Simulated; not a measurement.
# NaCl, LDA with spin-orbit coupling: a self-consistent calculation at fixed positions

Program: an electronic-structure code (development build), plane waves with its own PAW datasets. The cell matches entry 9006373 of the Crystallography Open Database, at 1.001 times its volume per atom.

## Input

Lengths are in Å, energies in eV and positions fractional. Keys for the starting density, mixing and convergence are left out.

```yaml
crystal:
  lattice:
    - [0.0, 2.81440184, 2.81440184]
    - [2.81440184, 0.0, 2.81440184]
    - [2.81440184, 2.81440184, 0.0]
  atoms:
    - { symbol: Na, position: [0.0, 0.0, 0.0] }
    - { symbol: Cl, position: [0.5, 0.5, 0.5] }
kpoints:
  mp_grid: { grid: [6, 6, 6], shift: [0.0, 0.0, 0.0] }
magnetization:
  noncollinear: true
  spin_orbit: true
scf:
  occupations: { method: fermi_dirac }
hamiltonian:
  pseudopotentials: { kind: paw_fr }
  xc: lda
basis:
  ecutwfc: 420
```

## Result

- Free energy: -2514.3254 eV per cell, -1257.1627 eV per atom (its zero depends on the PAW datasets)
- Energy extrapolated to zero smearing: -2514.3254 eV per cell
- Valence electrons: 16
- k-points at the start of the run: 16
- Spin: spinor wavefunctions, with every site's spin moment under 0.01 μB

Electrons near each atom are the smooth valence density's integral over a sphere (radii in Å: Na 1.40, Cl 1.28). The spheres may overlap, only waves up to 11 Å⁻¹ are summed, and the values aren't ionic charges.

| Atom | Electrons |
|---|---|
| Na 1 | 8.28 |
| Cl 2 | 6.20 |

Long-wave Fourier components of the smooth valence density, as its integral over the cell times exp(-iG·r), in electrons:

| h k l | d, Å | Re | Im |
|---|---|---|---|
| 0 1 0 | 3.250 | 2.92 | 0.00 |
| 1 0 0 | 3.250 | 2.92 | 0.00 |
| 1 1 1 | 3.250 | 2.92 | 0.00 |
| 0 0 1 | 3.250 | 2.92 | 0.00 |
| 0 1 1 | 2.814 | 9.67 | 0.00 |
| 1 0 1 | 2.814 | 9.67 | 0.00 |
| 1 1 0 | 2.814 | 9.67 | 0.00 |
| 1 1 2 | 1.990 | 6.64 | 0.00 |
| 1 -1 0 | 1.990 | 6.64 | 0.00 |
| 0 1 -1 | 1.990 | 6.64 | 0.00 |
| 1 0 -1 | 1.990 | 6.64 | 0.00 |
| 1 2 1 | 1.990 | 6.64 | 0.00 |
| 2 1 1 | 1.990 | 6.64 | 0.00 |
| 1 2 2 | 1.697 | 3.97 | 0.00 |

This state isn't known to be the ground state.
